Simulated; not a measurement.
# ZrIn3Zn, PBE: a self-consistent calculation at fixed positions

Program: an electronic-structure code (development build), plane waves with its own PAW datasets. The cell is a known structure type with other elements put in, then strained and with its atoms displaced. It was generated, and needn't be a real material.

## Input

Lengths are in Å, energies in eV and positions fractional. Keys for the starting density, mixing and convergence are left out.

```yaml
crystal:
  lattice:
    - [0.01463, 4.453224, 0.004774]
    - [4.453172, 0.01463, 0.008748]
    - [2.222121, 2.227499, -5.9851]
  atoms:
    - { symbol: Zr, position: [0.019896, 0.0495, 0.988328] }
    - { symbol: In, position: [0.637344, 0.623113, 0.817326] }
    - { symbol: In, position: [0.368122, 0.413147, 0.225343] }
    - { symbol: In, position: [0.774908, 0.322394, 0.513156] }
    - { symbol: Zn, position: [0.307188, 0.709801, 0.505048] }
kpoints:
  mp_grid: { grid: [4, 4, 3], shift: [0.0, 0.0, 0.0] }
magnetization:
  spin_polarized: false
scf:
  occupations: { method: fermi_dirac }
  lower_state_search: "off"
hamiltonian:
  pseudopotentials: { kind: paw }
  xc: pbe
basis:
  ecutwfc: 420
```

## Result

- Free energy: -24294.3571 eV per cell, -4858.8714 eV per atom (its zero depends on the PAW datasets)
- Energy extrapolated to zero smearing: -24294.2920 eV per cell
- Valence electrons: 63
- k-points at the start of the run: 26
- Spin: not polarised

Electrons near each atom are the smooth valence density's integral over a sphere (radii in Å: Zr 1.40, In 1.40, Zn 1.40). The spheres may overlap, only waves up to 11 Å⁻¹ are summed, and the values aren't ionic charges.

| Atom | Electrons |
|---|---|
| Zr 1 | 9.75 |
| In 2 | 11.69 |
| In 3 | 11.73 |
| In 4 | 11.58 |
| Zn 5 | 11.19 |

Long-wave Fourier components of the smooth valence density, as its integral over the cell times exp(-iG·r), in electrons:

| h k l | d, Å | Re | Im |
|---|---|---|---|
| 0 0 1 | 5.992 | -5.87 | 1.13 |
| 0 1 0 | 4.179 | -14.1 | 0.18 |
| 1 0 0 | 4.177 | -6.75 | -0.51 |
| 1 0 1 | 4.171 | -7.74 | 2.00 |
| 0 1 1 | 4.169 | -0.34 | 0.57 |
| 1 1 1 | 3.159 | 5.93 | 0.03 |
| 1 -1 0 | 3.139 | 6.77 | 5.31 |
| 0 0 2 | 2.996 | 9.40 | 2.48 |
| 0 1 -1 | 2.979 | 15.9 | -3.12 |
| 1 0 -1 | 2.977 | 15.7 | 0.22 |
| 1 0 2 | 2.970 | 6.74 | -0.98 |
| 0 1 2 | 2.968 | 4.24 | -0.64 |
| 1 1 0 | 2.800 | 19.6 | -7.32 |
| 1 1 2 | 2.790 | 24.4 | -10.5 |

This state isn't known to be the ground state.
